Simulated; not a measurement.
# TeO2La2, HSE06: a self-consistent calculation at fixed positions

Program: an electronic-structure code (development build), plane waves with its own PAW datasets. The cell is a known structure type with other elements put in, at an estimated volume. It was generated, and needn't be a real material.

## Input

Lengths are in Å, energies in eV and positions fractional. Keys for the starting density, mixing and convergence are left out.

```yaml
crystal:
  lattice:
    - [0.0, 4.132013, 0.0]
    - [4.132013, 0.0, 0.0]
    - [2.066007, 2.066007, -6.532293]
  atoms:
    - { symbol: Te, position: [0.0, 0.0, 0.0] }
    - { symbol: O, position: [0.25, 0.75, 0.5] }
    - { symbol: O, position: [0.75, 0.25, 0.5] }
    - { symbol: La, position: [0.33894, 0.33894, 0.32212] }
    - { symbol: La, position: [0.66106, 0.66106, 0.67788] }
kpoints:
  mp_grid: { grid: [3, 3, 2], shift: [0, 0, 0] }
magnetization:
  spin_polarized: false
scf:
  occupations: { method: methfessel_paxton, width: 0.0653 }
hamiltonian:
  pseudopotentials: { kind: paw }
  xc: hse06
basis:
  ecutwfc: 420
```

## Result

The hybrid ran on the mesh above. Its free energy and density were then corrected to a 5×5×3 mesh, by adding the change that a PBE run showed between the two meshes.

- Free energy: -20638.5824 eV per cell, -4127.7165 eV per atom (its zero depends on the PAW datasets)
- Valence electrons: 50
- k-points at the start of the run: 8
- Spin: not polarised

Electrons near each atom are the smooth valence density's integral over a sphere (radii in Å: Te 1.40, O 0.95, La 1.40). The spheres may overlap, only waves up to 11 Å⁻¹ are summed, and the values aren't ionic charges.

| Atom | Electrons |
|---|---|
| Te 1 | 14.21 |
| O 2 | 5.76 |
| O 3 | 5.76 |
| La 4 | 8.21 |
| La 5 | 8.21 |

Long-wave Fourier components of the smooth valence density, as its integral over the cell times exp(-iG·r), in electrons:

| h k l | d, Å | Re | Im |
|---|---|---|---|
| 0 0 1 | 6.532 | -4.80 | 0.00 |
| 0 1 0 | 3.940 | 5.48 | 0.00 |
| 0 1 1 | 3.940 | 5.48 | 0.00 |
| 1 0 0 | 3.940 | 5.48 | 0.00 |
| 1 0 1 | 3.940 | 5.48 | 0.00 |
| 0 0 2 | 3.266 | 14.2 | 0.00 |
| 0 1 2 | 2.998 | 17.4 | 0.00 |
| 0 1 -1 | 2.998 | 17.4 | 0.00 |
| 1 0 2 | 2.998 | 17.4 | 0.00 |
| 1 0 -1 | 2.998 | 17.4 | 0.00 |
| 1 1 1 | 2.922 | 7.76 | 0.00 |
| 1 -1 0 | 2.922 | 7.76 | 0.00 |
| 1 1 0 | 2.667 | 13.9 | 0.00 |
| 1 1 2 | 2.667 | 13.9 | 0.00 |

This state isn't known to be the ground state.
